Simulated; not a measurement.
# Sn2Ba2Zn2, LDA: a self-consistent calculation at fixed positions

Program: an electronic-structure code (development build), plane waves with its own PAW datasets. The cell is strained, with displaced atoms. It was generated, and needn't be a real material.

## Input

Lengths are in Å, energies in eV and positions fractional. Keys for the starting density, mixing and convergence are left out.

```yaml
crystal:
  lattice:
    - [2.246719, 4.009254, -0.02357]
    - [-2.350076, 4.068927, -0.014851]
    - [-0.018264, -0.046465, 9.546377]
  atoms:
    - { symbol: Sn, position: [0.267249, 0.398704, 0.230274] }
    - { symbol: Sn, position: [0.639366, 0.687531, 0.724454] }
    - { symbol: Ba, position: [0.987694, 0.996869, 0.013837] }
    - { symbol: Ba, position: [0.995646, 0.978401, 0.4833] }
    - { symbol: Zn, position: [0.306869, 0.343479, 0.733569] }
    - { symbol: Zn, position: [0.681721, 0.670004, 0.268457] }
kpoints:
  mp_grid: { grid: [5, 5, 2], shift: [0.0, 0.0, 0.0] }
magnetization:
  spin_polarized: false
scf:
  occupations: { method: fermi_dirac }
  lower_state_search: "off"
hamiltonian:
  pseudopotentials: { kind: paw }
  xc: lda
basis:
  ecutwfc: 420
```

## Result

- Free energy: -29813.3144 eV per cell, -4968.8857 eV per atom (its zero depends on the PAW datasets)
- Energy extrapolated to zero smearing: -29813.2779 eV per cell
- Valence electrons: 72
- k-points at the start of the run: 26
- Spin: not polarised

Electrons near each atom are the smooth valence density's integral over a sphere (radii in Å: Sn 1.40, Ba 1.40, Zn 1.40). The spheres may overlap, only waves up to 11 Å⁻¹ are summed, and the values aren't ionic charges.

| Atom | Electrons |
|---|---|
| Sn 1 | 12.50 |
| Sn 2 | 12.39 |
| Ba 3 | 7.39 |
| Ba 4 | 7.39 |
| Zn 5 | 11.23 |
| Zn 6 | 11.36 |

Long-wave Fourier components of the smooth valence density, as the integral over the cell of the density times exp(-iG·r), in electrons:

| h k l | d, Å | Re | Im |
|---|---|---|---|
| 0 0 1 | 9.546 | -3.00 | -1.72 |
| 0 0 2 | 4.773 | -29.1 | -5.75 |
| 0 1 0 | 4.039 | -11.7 | 4.61 |
| 1 1 0 | 4.038 | -10.9 | 1.23 |
| 1 0 0 | 3.951 | -4.62 | -2.03 |
| 1 1 -1 | 3.732 | -0.55 | 2.63 |
| 0 1 -1 | 3.722 | -0.74 | -5.36 |
| 0 1 1 | 3.718 | 2.16 | -0.39 |
| 1 1 1 | 3.706 | 3.22 | 1.83 |
| 1 0 -1 | 3.661 | 1.25 | 3.07 |
| 1 0 1 | 3.640 | 2.05 | -7.52 |
| 0 0 3 | 3.182 | 6.52 | -1.86 |
| 1 1 -2 | 3.098 | 22.3 | -1.46 |
| 0 1 -2 | 3.085 | 27.3 | -5.15 |

This state isn't known to be the ground state.
